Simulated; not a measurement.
# O16Al8Ca4, r2SCAN: a self-consistent calculation at fixed positions

Program: an electronic-structure code (development build), plane waves with its own PAW datasets. The cell is strained, with displaced atoms. It was generated, and needn't be a real material.

## Input

Lengths are in Å, energies in eV and positions fractional. Keys for the starting density, mixing and convergence are left out.

```yaml
crystal:
  lattice:
    - [5.507518, 3.706969, -0.090823]
    - [-5.473588, 3.656868, -0.115405]
    - [-1.358165, -0.195843, 6.753545]
  atoms:
    - { symbol: O, position: [0.938081, 0.269991, 0.096887] }
    - { symbol: O, position: [0.456477, 0.836642, 0.088889] }
    - { symbol: O, position: [0.576401, 0.204564, 0.892693] }
    - { symbol: O, position: [0.044225, 0.724318, 0.933339] }
    - { symbol: O, position: [0.14631, 0.042954, 0.039063] }
    - { symbol: O, position: [0.745497, 0.563251, 0.035765] }
    - { symbol: O, position: [0.31135, 0.405089, 0.947448] }
    - { symbol: O, position: [0.811684, 0.960719, 0.906304] }
    - { symbol: Al, position: [0.826679, 0.465958, 0.890565] }
    - { symbol: Al, position: [0.287193, 0.9287, 0.8777] }
    - { symbol: Al, position: [0.729817, 0.052831, 0.083912] }
    - { symbol: Al, position: [0.23808, 0.553277, 0.123585] }
    - { symbol: Ca, position: [0.968553, 0.272493, 0.432838] }
    - { symbol: Ca, position: [0.447214, 0.767385, 0.409216] }
    - { symbol: Ca, position: [0.497806, 0.263483, 0.523309] }
    - { symbol: Ca, position: [0.017274, 0.767493, 0.584984] }
    - { symbol: O, position: [0.939767, 0.39149, 0.705567] }
    - { symbol: O, position: [0.398123, 0.823143, 0.687345] }
    - { symbol: O, position: [0.619117, 0.150501, 0.299608] }
    - { symbol: O, position: [0.115865, 0.640322, 0.304118] }
    - { symbol: O, position: [0.147504, 0.09268, 0.701468] }
    - { symbol: O, position: [0.720248, 0.600024, 0.706018] }
    - { symbol: O, position: [0.346192, 0.364453, 0.307497] }
    - { symbol: O, position: [0.845397, 0.886057, 0.308787] }
    - { symbol: Al, position: [0.063268, 0.209351, 0.887424] }
    - { symbol: Al, position: [0.504273, 0.656706, 0.895853] }
    - { symbol: Al, position: [0.473039, 0.312615, 0.133762] }
    - { symbol: Al, position: [0.93181, 0.809998, 0.098459] }
kpoints:
  mp_grid: { grid: [3, 3, 3], shift: [0.5, 0.0, 0.5] }
magnetization:
  spin_polarized: false
scf:
  occupations: { method: fermi_dirac }
  lower_state_search: "off"
hamiltonian:
  pseudopotentials: { kind: paw }
  xc: r2scan
basis:
  ecutwfc: 500
```

## Result

- Free energy: -20739.5639 eV per cell, -740.6987 eV per atom (its zero depends on the PAW datasets)
- Energy extrapolated to zero smearing: -20739.5639 eV per cell
- Valence electrons: 160
- k-points at the start of the run: 14
- Spin: not polarised

Electrons near each atom are the smooth valence density's integral over a sphere (radii in Å: O 0.95, Al 1.40, Ca 1.40). The spheres may overlap, only waves up to 11 Å⁻¹ are summed, and the values aren't ionic charges.

| Atom | Electrons |
|---|---|
| O 1 | 6.06 |
| O 2 | 5.97 |
| O 3 | 5.88 |
| O 4 | 6.11 |
| O 5 | 6.13 |
| O 6 | 6.15 |
| O 7 | 6.15 |
| O 8 | 6.04 |
| Al 9 | 6.57 |
| Al 10 | 4.34 |
| Al 11 | 5.68 |
| Al 12 | 3.77 |
| Ca 13 | 8.76 |
| Ca 14 | 8.97 |
| Ca 15 | 9.17 |
| Ca 16 | 8.96 |
| O 17 | 5.88 |
| O 18 | 5.83 |
| O 19 | 5.86 |
| O 20 | 5.85 |
| O 21 | 5.88 |
| O 22 | 5.89 |
| O 23 | 6.00 |
| O 24 | 5.82 |
| Al 25 | 5.82 |
| Al 26 | 3.65 |
| Al 27 | 4.25 |
| Al 28 | 5.71 |

Long-wave Fourier components of the smooth valence density, as its integral over the cell times exp(-iG·r), in electrons:

| h k l | d, Å | Re | Im |
|---|---|---|---|
| 0 0 1 | 6.749 | 7.46 | 0.03 |
| 0 1 0 | 6.080 | 1.93 | -0.60 |
| 1 0 0 | 6.068 | 7.36 | 0.55 |
| 1 -1 0 | 5.385 | -4.05 | -3.54 |
| 1 0 -1 | 4.909 | 4.97 | -1.82 |
| 1 -1 -1 | 4.677 | -9.51 | -3.60 |
| 0 1 1 | 4.667 | -0.41 | -0.87 |
| 0 1 -1 | 4.380 | 5.93 | 0.70 |
| 1 0 1 | 4.198 | 1.96 | 9.04 |
| 1 -1 1 | 3.859 | 22.7 | 3.48 |
| 1 1 0 | 3.678 | 1.38 | 1.89 |
| 0 0 2 | 3.374 | 8.01 | 6.57 |
| 1 1 -1 | 3.308 | -13.2 | 0.50 |
| 1 -2 0 | 3.229 | -0.90 | 9.16 |

This state isn't known to be the ground state.
